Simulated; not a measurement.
# SbYbPd, PBE: a self-consistent calculation at fixed positions

Program: an electronic-structure code (development build), plane waves with its own PAW datasets. The cell matches entry 7222617 of the Crystallography Open Database, at 0.972 times its volume per atom.

## Input

Lengths are in Å, energies in eV and positions fractional. Keys for the starting density, mixing and convergence are left out.

```yaml
crystal:
  lattice:
    - [0.0, 3.197895, 3.197895]
    - [3.197895, 0.0, 3.197895]
    - [3.197895, 3.197895, 0.0]
  atoms:
    - { symbol: Sb, position: [0.5, 0.5, 0.5] }
    - { symbol: Yb, position: [0.0, 0.0, 0.0] }
    - { symbol: Pd, position: [0.25, 0.25, 0.25] }
kpoints:
  mp_grid: { grid: [5, 5, 5], shift: [0.0, 0.0, 0.0] }
magnetization:
  spin_polarized: false
scf:
  occupations: { method: fermi_dirac }
  lower_state_search: "off"
hamiltonian:
  pseudopotentials: { kind: paw }
  xc: pbe
basis:
  ecutwfc: 420
```

## Result

- Free energy: -27254.9097 eV per cell, -9084.9699 eV per atom (its zero depends on the PAW datasets)
- Energy extrapolated to zero smearing: -27254.8205 eV per cell
- Valence electrons: 57
- k-points at the start of the run: 10
- Spin: not polarised

Electrons near each atom are the smooth valence density's integral over a sphere (radii in Å: Sb 1.40, Yb 1.40, Pd 1.40). The spheres may overlap, only waves up to 11 Å⁻¹ are summed, and the values aren't ionic charges.

| Atom | Electrons |
|---|---|
| Sb 1 | 13.27 |
| Yb 2 | 22.19 |
| Pd 3 | 17.57 |

Long-wave Fourier components of the smooth valence density, as its integral over the cell times exp(-iG·r), in electrons:

| h k l | d, Å | Re | Im |
|---|---|---|---|
| 0 0 1 | 3.693 | 7.93 | -13.4 |
| 0 1 0 | 3.693 | 7.93 | -13.4 |
| 1 0 0 | 3.693 | 7.93 | -13.4 |
| 1 1 1 | 3.693 | 7.93 | 13.4 |
| 0 1 1 | 3.198 | 14.1 | 0.00 |
| 1 0 1 | 3.198 | 14.1 | 0.00 |
| 1 1 0 | 3.198 | 14.1 | 0.00 |
| 0 1 -1 | 2.261 | 28.8 | 0.00 |
| 1 0 -1 | 2.261 | 28.8 | 0.00 |
| 1 1 2 | 2.261 | 28.8 | 0.00 |
| 1 2 1 | 2.261 | 28.8 | 0.00 |
| 1 -1 0 | 2.261 | 28.8 | 0.00 |
| 2 1 1 | 2.261 | 28.8 | 0.00 |
| 0 1 2 | 1.928 | 5.85 | 6.90 |

This state isn't known to be the ground state.
